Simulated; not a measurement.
# LuHInCa, PBE: a self-consistent calculation at fixed positions

Program: an electronic-structure code (development build), plane waves with its own PAW datasets. The cell is a known structure type with other elements put in, then strained and with its atoms displaced. It was generated, and needn't be a real material.

## Input

Lengths are in Å, energies in eV and positions fractional. Keys for the starting density, mixing and convergence are left out.

```yaml
crystal:
  lattice:
    - [2.129133, 3.931048, 0.034615]
    - [-2.020951, 3.86859, -0.001651]
    - [0.041932, 0.022006, 5.076918]
  atoms:
    - { symbol: Lu, position: [0.656597, 0.675801, 0.563346] }
    - { symbol: H, position: [0.66948, 0.668139, 0.932275] }
    - { symbol: In, position: [0.325046, 0.323989, 0.425411] }
    - { symbol: Ca, position: [6.0e-06, 0.996793, 0.997389] }
kpoints:
  mp_grid: { grid: [5, 5, 4], shift: [0.5, 0.0, 0.5] }
magnetization:
  spin_polarized: false
scf:
  occupations: { method: fermi_dirac }
  lower_state_search: "off"
hamiltonian:
  pseudopotentials: { kind: paw }
  xc: pbe
basis:
  ecutwfc: 420
```

## Result

- Free energy: -22161.7570 eV per cell, -5540.4393 eV per atom (its zero depends on the PAW datasets)
- Energy extrapolated to zero smearing: -22161.7205 eV per cell
- Valence electrons: 49
- k-points at the start of the run: 50
- Spin: not polarised

Electrons near each atom are the smooth valence density's integral over a sphere (radii in Å: Lu 1.40, H 0.66, In 1.40, Ca 1.40). The spheres may overlap, only waves up to 11 Å⁻¹ are summed, and the values aren't ionic charges.

| Atom | Electrons |
|---|---|
| Lu 1 | 23.29 |
| H 2 | 0.69 |
| In 3 | 11.94 |
| Ca 4 | 8.44 |

Long-wave Fourier components of the smooth valence density, as its integral over the cell times exp(-iG·r), in electrons:

| h k l | d, Å | Re | Im |
|---|---|---|---|
| 0 0 1 | 5.076 | -20.6 | 4.05 |
| 1 1 0 | 3.898 | -8.86 | -10.1 |
| 1 0 0 | 3.707 | -8.50 | 8.65 |
| 0 1 0 | 3.619 | -6.39 | 9.83 |
| 1 1 1 | 3.104 | 26.5 | 6.56 |
| 1 1 -1 | 3.080 | 8.41 | 9.34 |
| 1 0 1 | 3.021 | 8.25 | -8.85 |
| 1 0 -1 | 2.967 | 25.7 | -4.31 |
| 0 1 -1 | 2.962 | 24.3 | -5.77 |
| 0 1 1 | 2.932 | 5.96 | -8.95 |
| 0 0 2 | 2.538 | 19.9 | -5.23 |
| 2 1 0 | 2.232 | 24.0 | 1.93 |
| 1 2 0 | 2.174 | 23.4 | 0.37 |
| 1 1 2 | 2.135 | -14.0 | -3.78 |

This state isn't known to be the ground state.
